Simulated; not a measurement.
# S8K2Bi4Cu2, a composed functional: a self-consistent calculation at fixed positions

Program: an electronic-structure code (development build), plane waves with its own PAW datasets. The cell is a known structure type with other elements put in, at an estimated volume. It was generated, and needn't be a real material.

## Input

Lengths are in Å, energies in eV and positions fractional. Keys for the starting density, mixing and convergence are left out.

```yaml
crystal:
  lattice:
    - [4.065898, 0.0, 0.0]
    - [2.032949, -7.093609, 0.0]
    - [0.0, 0.0, -14.542597]
  atoms:
    - { symbol: S, position: [0.2542, 0.4916, 0.6383] }
    - { symbol: S, position: [0.7458, 0.5084, 0.1383] }
    - { symbol: K, position: [0.1073, 0.7854, 0.0] }
    - { symbol: K, position: [0.8927, 0.2146, 0.5] }
    - { symbol: S, position: [0.0059, 0.9882, 0.7649] }
    - { symbol: S, position: [0.9941, 0.0118, 0.2649] }
    - { symbol: S, position: [0.2576, 0.4848, 0.3566] }
    - { symbol: S, position: [0.7424, 0.5152, 0.8566] }
    - { symbol: Bi, position: [0.37843, 0.24314, 0.81339] }
    - { symbol: Bi, position: [0.62157, 0.75686, 0.31339] }
    - { symbol: Bi, position: [0.64671, 0.70658, 0.70381] }
    - { symbol: Bi, position: [0.35329, 0.29342, 0.20381] }
    - { symbol: S, position: [0.4147, 0.1706, 0.9883] }
    - { symbol: S, position: [0.5853, 0.8294, 0.4883] }
    - { symbol: Cu, position: [0.1556, 0.6888, 0.5101] }
    - { symbol: Cu, position: [0.8444, 0.3112, 0.0101] }
kpoints:
  mp_grid: { grid: [5, 3, 2], shift: [0.5, 0.5, 0.0] }
magnetization:
  spin_polarized: false
scf:
  occupations: { method: fermi_dirac }
  lower_state_search: "off"
hamiltonian:
  pseudopotentials: { kind: paw }
  xc: { exchange: { pbe: 0.7, rpbe: 0.3 }, correlation: lda }
basis:
  ecutwfc: 420
```

## Result

- Free energy: -73802.7208 eV per cell, -4612.6701 eV per atom (its zero depends on the PAW datasets)
- Energy extrapolated to zero smearing: -73802.7186 eV per cell
- Valence electrons: 164
- k-points at the start of the run: 16
- Spin: not polarised

Electrons near each atom are the smooth valence density's integral over a sphere (radii in Å: S 1.32, K 1.40, Bi 1.40, Cu 1.40). The spheres may overlap, only waves up to 11 Å⁻¹ are summed, and the values aren't ionic charges.

| Atom | Electrons |
|---|---|
| S 1 | 5.39 |
| S 2 | 5.39 |
| K 3 | 7.80 |
| K 4 | 7.80 |
| S 5 | 5.31 |
| S 6 | 5.31 |
| S 7 | 5.36 |
| S 8 | 5.36 |
| Bi 9 | 12.65 |
| Bi 10 | 12.65 |
| Bi 11 | 12.66 |
| Bi 12 | 12.66 |
| S 13 | 5.45 |
| S 14 | 5.45 |
| Cu 15 | 18.66 |
| Cu 16 | 18.66 |

Long-wave Fourier components of the smooth valence density, as its integral over the cell times exp(-iG·r), in electrons:

| h k l | d, Å | Re | Im |
|---|---|---|---|
| 0 0 2 | 7.271 | 7.23 | 3.23 |
| 0 1 0 | 7.094 | -21.3 | 0.00 |
| 0 1 1 | 6.376 | -2.59 | -42.7 |
| 0 1 -1 | 6.376 | 2.59 | -42.7 |
| 0 1 2 | 5.078 | -6.22 | 8.23 |
| 0 1 -2 | 5.078 | -6.22 | -8.23 |
| 0 1 3 | 4.002 | 1.20 | 8.05 |
| 0 1 -3 | 4.002 | -1.20 | 8.05 |
| 1 0 0 | 3.909 | 1.97 | 0.00 |
| 1 1 0 | 3.909 | 1.97 | 0.00 |
| 1 0 1 | 3.775 | -0.28 | 14.8 |
| 1 0 -1 | 3.775 | 0.28 | 14.8 |
| 1 1 1 | 3.775 | 0.28 | -14.8 |
| 1 1 -1 | 3.775 | -0.28 | -14.8 |

This state isn't known to be the ground state.
